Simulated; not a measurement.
# Al2La, PBE: a self-consistent calculation at fixed positions

Program: an electronic-structure code (development build), plane waves with its own PAW datasets. The cell is a known structure type with other elements put in, then strained and with its atoms displaced. It was generated, and needn't be a real material.

## Input

Lengths are in Å, energies in eV and positions fractional. Keys for the starting density, mixing and convergence are left out.

```yaml
crystal:
  lattice:
    - [4.29518, -0.003438, 0.004962]
    - [-2.150567, 3.716269, -0.00837]
    - [0.005079, -0.006961, 4.38797]
  atoms:
    - { symbol: Al, position: [0.348712, 0.660226, 0.497885] }
    - { symbol: Al, position: [0.673195, 0.344481, 0.505098] }
    - { symbol: La, position: [0.978373, 0.998478, 0.993436] }
kpoints:
  mp_grid: { grid: [5, 5, 4], shift: [0.0, 0.5, 0.5] }
magnetization:
  spin_polarized: false
scf:
  occupations: { method: fermi_dirac }
  lower_state_search: "off"
hamiltonian:
  pseudopotentials: { kind: paw }
  xc: pbe
basis:
  ecutwfc: 420
```

## Result

- Free energy: -7326.2479 eV per cell, -2442.0826 eV per atom (its zero depends on the PAW datasets)
- Energy extrapolated to zero smearing: -7326.2128 eV per cell
- Valence electrons: 17
- k-points at the start of the run: 50
- Spin: not polarised

Electrons near each atom are the smooth valence density's integral over a sphere (radii in Å: Al 1.40, La 1.40). The spheres may overlap, only waves up to 11 Å⁻¹ are summed, and the values aren't ionic charges.

| Atom | Electrons |
|---|---|
| Al 1 | 2.30 |
| Al 2 | 2.30 |
| La 3 | 8.22 |

Long-wave Fourier components of the smooth valence density, as its integral over the cell times exp(-iG·r), in electrons:

| h k l | d, Å | Re | Im |
|---|---|---|---|
| 0 0 1 | 4.388 | 3.66 | 0.31 |
| 1 -1 0 | 3.721 | 4.51 | 0.74 |
| 1 0 0 | 3.716 | 4.26 | 0.82 |
| 0 1 0 | 3.715 | 4.25 | 0.07 |
| 1 -1 1 | 2.843 | 3.88 | 0.56 |
| 0 1 -1 | 2.840 | 4.00 | -0.11 |
| 1 0 1 | 2.836 | 3.91 | 0.58 |
| 1 0 -1 | 2.835 | 3.98 | 0.30 |
| 1 -1 -1 | 2.833 | 3.86 | 0.28 |
| 0 1 1 | 2.831 | 3.99 | 0.16 |
| 0 0 2 | 2.194 | 1.88 | 0.16 |
| 2 -1 0 | 2.148 | 1.53 | 0.51 |
| 1 -2 0 | 2.147 | 1.60 | 0.22 |
| 1 1 0 | 2.144 | 1.61 | 0.28 |

This state isn't known to be the ground state.
